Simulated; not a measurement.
# FeI2, PBEsol: a self-consistent calculation at fixed positions

Program: an electronic-structure code (development build), plane waves with its own PAW datasets. The cell is a known structure type with other elements put in, at an estimated volume. It was generated, and needn't be a real material.

## Input

Lengths are in Å, energies in eV and positions fractional. Keys for the starting density, mixing and convergence are left out.

```yaml
crystal:
  lattice:
    - [4.13858728, 0.0, 0.0]
    - [-2.06929414, 3.58412611, 0.0]
    - [0.0, 0.0, 6.78489668]
  atoms:
    - { symbol: Fe, position: [0.0, 0.0, 0.0] }
    - { symbol: I, position: [0.33333, 0.66667, 0.25] }
    - { symbol: I, position: [0.66667, 0.33333, 0.75] }
kpoints:
  mp_grid: { grid: [5, 5, 3], shift: [0.0, 0.0, 0.0] }
magnetization:
  spin_polarized: false
scf:
  occupations: { method: cold, width: 0.0396 }
  lower_state_search: "off"
hamiltonian:
  pseudopotentials: { kind: paw }
  xc: pbesol
basis:
  ecutwfc: 420
```

## Result

- Free energy: -19311.7867 eV per cell, -6437.2622 eV per atom (its zero depends on the PAW datasets)
- Energy extrapolated to zero smearing: -19311.7867 eV per cell
- Valence electrons: 50
- k-points at the start of the run: 12
- Spin: not polarised

Electrons near each atom are the smooth valence density's integral over a sphere (radii in Å: Fe 1.40, I 1.40). The spheres may overlap, only waves up to 11 Å⁻¹ are summed, and the values aren't ionic charges.

| Atom | Electrons |
|---|---|
| Fe 1 | 15.04 |
| I 2 | 14.99 |
| I 3 | 14.99 |

Long-wave Fourier components of the smooth valence density, as its integral over the cell times exp(-iG·r), in electrons:

| h k l | d, Å | Re | Im |
|---|---|---|---|
| 0 0 1 | 6.785 | 14.8 | 0.00 |
| 1 -1 0 | 3.584 | 0.89 | 0.00 |
| 0 1 0 | 3.584 | 0.89 | 0.00 |
| 1 0 0 | 3.584 | 0.89 | 0.00 |
| 0 0 2 | 3.392 | -10.1 | 0.00 |
| 1 -1 1 | 3.169 | 29.9 | 0.00 |
| 1 -1 -1 | 3.169 | -6.56 | 0.00 |
| 1 0 1 | 3.169 | -6.56 | 0.00 |
| 1 0 -1 | 3.169 | 29.9 | 0.00 |
| 0 1 1 | 3.169 | 29.9 | 0.00 |
| 0 1 -1 | 3.169 | -6.56 | 0.00 |
| 1 0 2 | 2.464 | 18.4 | 0.00 |
| 1 0 -2 | 2.464 | 18.3 | 0.00 |
| 1 -1 2 | 2.464 | 18.3 | 0.00 |

This state isn't known to be the ground state.
